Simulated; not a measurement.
# Li7Cl8, r2SCAN: a self-consistent calculation at fixed positions

Program: an electronic-structure code (development build), plane waves with its own PAW datasets. The cell is a crystal's, with a point defect. It was generated, and needn't be a real material.

## Input

Lengths are in Å, energies in eV and positions fractional. Keys for the starting density, mixing and convergence are left out.

```yaml
crystal:
  lattice:
    - [0.0, 5.10193094, 5.10193094]
    - [5.10193094, 0.0, 5.10193094]
    - [5.10193094, 5.10193094, 0.0]
  atoms:
    - { symbol: Li, position: [0.0, 0.0, 0.5] }
    - { symbol: Li, position: [0.0, 0.5, 0.0] }
    - { symbol: Li, position: [0.0, 0.5, 0.5] }
    - { symbol: Li, position: [0.5, 0.0, 0.0] }
    - { symbol: Li, position: [0.5, 0.0, 0.5] }
    - { symbol: Li, position: [0.5, 0.5, 0.0] }
    - { symbol: Li, position: [0.5, 0.5, 0.5] }
    - { symbol: Cl, position: [0.25, 0.25, 0.25] }
    - { symbol: Cl, position: [0.25, 0.25, 0.75], spin: 0.1667 }
    - { symbol: Cl, position: [0.25, 0.75, 0.25], spin: 0.1667 }
    - { symbol: Cl, position: [0.25, 0.75, 0.75], spin: 0.1667 }
    - { symbol: Cl, position: [0.75, 0.25, 0.25], spin: 0.1667 }
    - { symbol: Cl, position: [0.75, 0.25, 0.75], spin: 0.1667 }
    - { symbol: Cl, position: [0.75, 0.75, 0.25], spin: 0.1667 }
    - { symbol: Cl, position: [0.75, 0.75, 0.75] }
kpoints:
  mp_grid: { grid: [3, 3, 3], shift: [0.0, 0.0, 0.0] }
magnetization:
  spin_polarized: true
scf:
  occupations: { method: fermi_dirac, width: 0.0853 }
hamiltonian:
  pseudopotentials: { kind: paw }
  xc: r2scan
basis:
  ecutwfc: 500
```

## Result

- Free energy: -10132.0535 eV per cell, -675.4702 eV per atom (its zero depends on the PAW datasets)
- Energy extrapolated to zero smearing: -10131.9550 eV per cell
- Valence electrons: 77
- k-points at the start of the run: 4
- Spin: collinear
- Total spin moment of the cell: about 0.4 μB

Electrons near each atom are the smooth valence density's integral over a sphere (radii in Å: Li 1.40, Cl 1.28). The spheres may overlap, only waves up to 11 Å⁻¹ are summed, and the values aren't ionic charges. The spin moments are the program's own, from other spheres that don't overlap.

| Atom | Electrons | Spin moment, μB |
|---|---|---|
| Li 1 | 2.66 | 0.00 |
| Li 2 | 2.66 | 0.00 |
| Li 3 | 2.66 | 0.00 |
| Li 4 | 2.66 | 0.00 |
| Li 5 | 2.66 | 0.00 |
| Li 6 | 2.66 | 0.00 |
| Li 7 | 2.69 | 0.00 |
| Cl 8 | 6.27 | 0.01 |
| Cl 9 | 6.22 | 0.05 |
| Cl 10 | 6.22 | 0.05 |
| Cl 11 | 6.22 | 0.05 |
| Cl 12 | 6.22 | 0.05 |
| Cl 13 | 6.22 | 0.05 |
| Cl 14 | 6.22 | 0.05 |
| Cl 15 | 6.27 | 0.01 |

Long-wave Fourier components of the smooth valence density, as its integral over the cell times exp(-iG·r), in electrons:

| h k l | d, Å | Re | Im |
|---|---|---|---|
| 0 0 1 | 5.891 | -2.42 | 0.00 |
| 0 1 0 | 5.891 | -2.42 | 0.00 |
| 1 0 0 | 5.891 | -2.42 | 0.00 |
| 1 1 1 | 5.891 | -2.42 | 0.00 |
| 0 1 1 | 5.102 | -2.25 | 0.00 |
| 1 0 1 | 5.102 | -2.25 | 0.00 |
| 1 1 0 | 5.102 | -2.25 | 0.00 |
| 0 1 -1 | 3.608 | -1.92 | 0.00 |
| 1 0 -1 | 3.608 | -1.92 | 0.00 |
| 1 1 2 | 3.608 | -1.92 | 0.00 |
| 1 2 1 | 3.608 | -1.92 | 0.00 |
| 1 -1 0 | 3.608 | -1.92 | 0.00 |
| 2 1 1 | 3.608 | -1.92 | 0.00 |
| 0 1 2 | 3.077 | -1.81 | 0.00 |

This state isn't known to be the ground state.
